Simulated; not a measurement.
# Hg2Er, PBE: a self-consistent calculation at fixed positions

Program: an electronic-structure code (development build), plane waves with its own PAW datasets. The cell is a known structure type with other elements put in, at an estimated volume. It was generated, and needn't be a real material.

## Input

Lengths are in Å, energies in eV and positions fractional. Keys for the starting density, mixing and convergence are left out.

```yaml
crystal:
  lattice:
    - [4.79913285, 0.0, 0.0]
    - [-2.39956593, 4.15617425, 0.0]
    - [0.0, 0.0, 3.53161939]
  atoms:
    - { symbol: Hg, position: [0.3333, 0.6667, 0.45] }
    - { symbol: Hg, position: [0.6667, 0.3333, 0.55] }
    - { symbol: Er, position: [0.0, 0.0, 0.0], spin: 3, spin_axis: [1.0, 0.0, 0.0] }
kpoints:
  mp_grid: { grid: [4, 4, 5], shift: [0.0, 0.0, 0.5] }
magnetization:
  noncollinear: true
  spin_orbit: false
  spin_spiral: { q: [0.0, 0.0, 0.5] }
scf:
  occupations: { method: fermi_dirac }
hamiltonian:
  pseudopotentials: { kind: paw }
  xc: pbe
basis:
  ecutwfc: 420
```

## Result

- Free energy: -39715.2621 eV per cell, -13238.4207 eV per atom (its zero depends on the PAW datasets)
- Energy extrapolated to zero smearing: -39715.1605 eV per cell
- Valence electrons: 62
- k-points at the start of the run: 27
- Spin: spinor wavefunctions

Electrons near each atom are the smooth valence density's integral over a sphere (radii in Å: Hg 1.40, Er 1.40). The spheres may overlap, only waves up to 11 Å⁻¹ are summed, and the values aren't ionic charges. The spin moments are the program's own, under a smooth weight round each atom that overlaps its neighbours', so an atom can show some of a neighbour's spin and they needn't add up to the total. Each is in the spiral's frame at its atom.

| Atom | Electrons | Spin moment (x, y, z), μB |
|---|---|---|
| Hg 1 | 18.72 | 0.00, 0.00, 0.00 |
| Hg 2 | 18.72 | 0.00, 0.00, 0.00 |
| Er 3 | 19.89 | 2.36, 0.03, 0.00 |

Long-wave Fourier components of the smooth valence density, as the integral over the cell of the density times exp(-iG·r), in electrons:

| h k l | d, Å | Re | Im |
|---|---|---|---|
| 0 1 0 | 4.156 | 1.72 | 0.00 |
| 1 0 0 | 4.156 | 1.72 | 0.00 |
| 1 -1 0 | 4.156 | 1.71 | 0.00 |
| 0 0 1 | 3.532 | -10.9 | 0.00 |
| 0 1 1 | 2.691 | 30.2 | 0.00 |
| 0 1 -1 | 2.691 | 18.1 | 0.00 |
| 1 0 1 | 2.691 | 18.1 | 0.00 |
| 1 0 -1 | 2.691 | 30.2 | 0.00 |
| 1 -1 1 | 2.691 | 30.2 | 0.00 |
| 1 -1 -1 | 2.691 | 18.1 | 0.00 |
| 1 1 0 | 2.400 | 32.1 | 0.00 |
| 1 -2 0 | 2.400 | 32.1 | 0.00 |
| 2 -1 0 | 2.400 | 32.1 | 0.00 |
| 0 2 0 | 2.078 | 2.52 | 0.00 |

A later search on this cell and these settings reached a state 22 meV per atom lower, so the state above isn't the ground state. An open f shell has many self-consistent states, and a run often ends in a higher one.
